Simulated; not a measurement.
# Tl2CdGePd4, a composed functional: a self-consistent calculation at fixed positions

Program: an electronic-structure code (development build), plane waves with its own PAW datasets. The cell is a known structure type with other elements put in, then strained and with its atoms displaced. It was generated, and needn't be a real material.

## Input

Lengths are in Å, energies in eV and positions fractional. Keys for the starting density, mixing and convergence are left out.

```yaml
crystal:
  lattice:
    - [-3.6393, 3.788504, 3.216959]
    - [3.589318, -3.840589, 3.21945]
    - [3.598882, 3.800172, -3.278647]
  atoms:
    - { symbol: Tl, position: [0.44158, 0.962195, 0.472293] }
    - { symbol: Tl, position: [0.989275, 0.499045, 0.470687] }
    - { symbol: Cd, position: [0.535049, 0.495118, 0.993806] }
    - { symbol: Ge, position: [0.052916, 0.022159, 0.003242] }
    - { symbol: Pd, position: [0.929943, 0.91915, 0.300398] }
    - { symbol: Pd, position: [0.001542, 0.383889, 0.997203] }
    - { symbol: Pd, position: [0.624379, 0.631519, 0.652967] }
    - { symbol: Pd, position: [0.383376, 0.044172, 0.002697] }
kpoints:
  mp_grid: { grid: [4, 4, 4], shift: [0.0, 0.5, 0.0] }
magnetization:
  spin_polarized: false
scf:
  occupations: { method: fermi_dirac, width: 0.0352 }
  lower_state_search: "off"
hamiltonian:
  pseudopotentials: { kind: paw }
  xc: { exchange: pbe, correlation: lyp }
basis:
  ecutwfc: 420
```

## Result

- Free energy: -63281.4945 eV per cell, -7910.1868 eV per atom (its zero depends on the PAW datasets)
- Energy extrapolated to zero smearing: -63281.4805 eV per cell
- Valence electrons: 132
- k-points at the start of the run: 32
- Spin: not polarised

Electrons near each atom are the smooth valence density's integral over a sphere (radii in Å: Tl 1.40, Cd 1.40, Ge 1.40, Pd 1.40). The spheres may overlap, only waves up to 11 Å⁻¹ are summed, and the values aren't ionic charges.

| Atom | Electrons |
|---|---|
| Tl 1 | 11.26 |
| Tl 2 | 11.28 |
| Cd 3 | 19.06 |
| Ge 4 | 14.04 |
| Pd 5 | 17.45 |
| Pd 6 | 17.19 |
| Pd 7 | 17.23 |
| Pd 8 | 17.67 |

Long-wave Fourier components of the smooth valence density, as its integral over the cell times exp(-iG·r), in electrons:

| h k l | d, Å | Re | Im |
|---|---|---|---|
| 1 -1 0 | 5.247 | 19.4 | -11.6 |
| 0 0 1 | 5.189 | 26.4 | -5.21 |
| 0 1 -1 | 4.948 | 1.79 | -5.17 |
| 1 0 0 | 4.869 | 2.22 | 3.78 |
| 1 0 -1 | 4.833 | 3.42 | 6.71 |
| 0 1 0 | 4.756 | 0.80 | 4.33 |
| 1 -1 1 | 3.794 | 11.1 | -5.12 |
| 1 -1 -1 | 3.594 | 14.5 | -8.07 |
| 1 1 -1 | 3.218 | -5.04 | -7.72 |
| 1 -2 1 | 2.994 | -2.75 | -29.8 |
| 0 1 -2 | 2.991 | -11.2 | -29.9 |
| 2 -1 0 | 2.977 | -12.8 | 35.1 |
| 1 0 1 | 2.938 | -2.58 | -29.3 |
| 2 -1 -1 | 2.918 | -9.50 | 29.9 |

This state isn't known to be the ground state.
